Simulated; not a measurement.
# Cl2O8Cu6, a composed functional: a self-consistent calculation at fixed positions

Program: an electronic-structure code (development build), plane waves with its own PAW datasets. The cell is disordered. It was generated, and needn't be a real material.

## Input

Lengths are in Å, energies in eV and positions fractional. Keys for the starting density, mixing and convergence are left out.

```yaml
crystal:
  lattice:
    - [5.580371, -0.136641, -0.376867]
    - [0.912104, 6.633671, 0.554511]
    - [1.429748, -0.802246, 5.384482]
  atoms:
    - { symbol: Cl, position: [0.564449, 0.561112, 0.204374] }
    - { symbol: Cl, position: [0.652163, 0.264016, 0.671088] }
    - { symbol: O, position: [0.336171, 0.827837, 0.884195] }
    - { symbol: O, position: [0.451071, 0.011608, 0.652143] }
    - { symbol: O, position: [0.96431, 0.014748, 0.657015] }
    - { symbol: O, position: [0.954752, 0.166201, 0.380104] }
    - { symbol: Cu, position: [0.316495, 0.913018, 0.30214] }
    - { symbol: Cu, position: [0.145484, 0.561123, 0.066412] }
    - { symbol: O, position: [0.731241, 0.151367, 0.165682] }
    - { symbol: O, position: [0.462035, 0.292205, 0.368566] }
    - { symbol: O, position: [0.444249, 0.553116, 0.68442] }
    - { symbol: O, position: [0.546235, 0.055303, 0.952376] }
    - { symbol: Cu, position: [0.809045, 0.851383, 0.353981] }
    - { symbol: Cu, position: [0.132741, 0.153851, 0.964663] }
    - { symbol: Cu, position: [0.086032, 0.421749, 0.599696] }
    - { symbol: Cu, position: [0.774256, 0.745867, 0.837545] }
kpoints:
  mp_grid: { grid: [4, 3, 3], shift: [0.5, 0.0, 0.5] }
magnetization:
  spin_polarized: false
scf:
  occupations: { method: fermi_dirac }
  lower_state_search: "off"
hamiltonian:
  pseudopotentials: { kind: paw }
  xc: { exchange: pbe, correlation: lyp }
basis:
  ecutwfc: 420
```

## Result

- Free energy: -46426.8787 eV per cell, -2901.6799 eV per atom (its zero depends on the PAW datasets)
- Energy extrapolated to zero smearing: -46426.7182 eV per cell
- Valence electrons: 176
- k-points at the start of the run: 18
- Spin: not polarised

Electrons near each atom are the smooth valence density's integral over a sphere (radii in Å: Cl 1.28, O 0.95, Cu 1.40). The spheres may overlap, only waves up to 11 Å⁻¹ are summed, and the values aren't ionic charges.

| Atom | Electrons |
|---|---|
| Cl 1 | 6.13 |
| Cl 2 | 6.06 |
| O 3 | 5.32 |
| O 4 | 5.36 |
| O 5 | 5.36 |
| O 6 | 5.37 |
| Cu 7 | 18.03 |
| Cu 8 | 18.05 |
| O 9 | 5.32 |
| O 10 | 5.34 |
| O 11 | 5.32 |
| O 12 | 5.36 |
| Cu 13 | 18.08 |
| Cu 14 | 18.07 |
| Cu 15 | 18.05 |
| Cu 16 | 18.05 |

Long-wave Fourier components of the smooth valence density, as its integral over the cell times exp(-iG·r), in electrons:

| h k l | d, Å | Re | Im |
|---|---|---|---|
| 0 1 0 | 6.673 | 15.5 | 10.4 |
| 0 0 1 | 5.517 | 6.63 | -2.04 |
| 1 0 0 | 5.455 | 16.8 | -11.0 |
| 1 1 0 | 4.479 | -28.5 | 2.45 |
| 0 1 -1 | 4.358 | -8.82 | 19.4 |
| 1 0 1 | 4.327 | -2.98 | -7.12 |
| 0 1 1 | 4.154 | 5.06 | -8.73 |
| 1 -1 0 | 4.007 | 6.49 | 18.9 |
| 1 1 1 | 3.719 | 0.79 | -21.7 |
| 1 -1 1 | 3.548 | -5.43 | 8.72 |
| 1 0 -1 | 3.546 | 9.00 | -17.2 |
| 0 2 0 | 3.337 | 6.29 | 3.48 |
| 1 1 -1 | 3.277 | -8.09 | 11.6 |
| 1 -1 -1 | 3.004 | 6.86 | -12.7 |

This state isn't known to be the ground state.
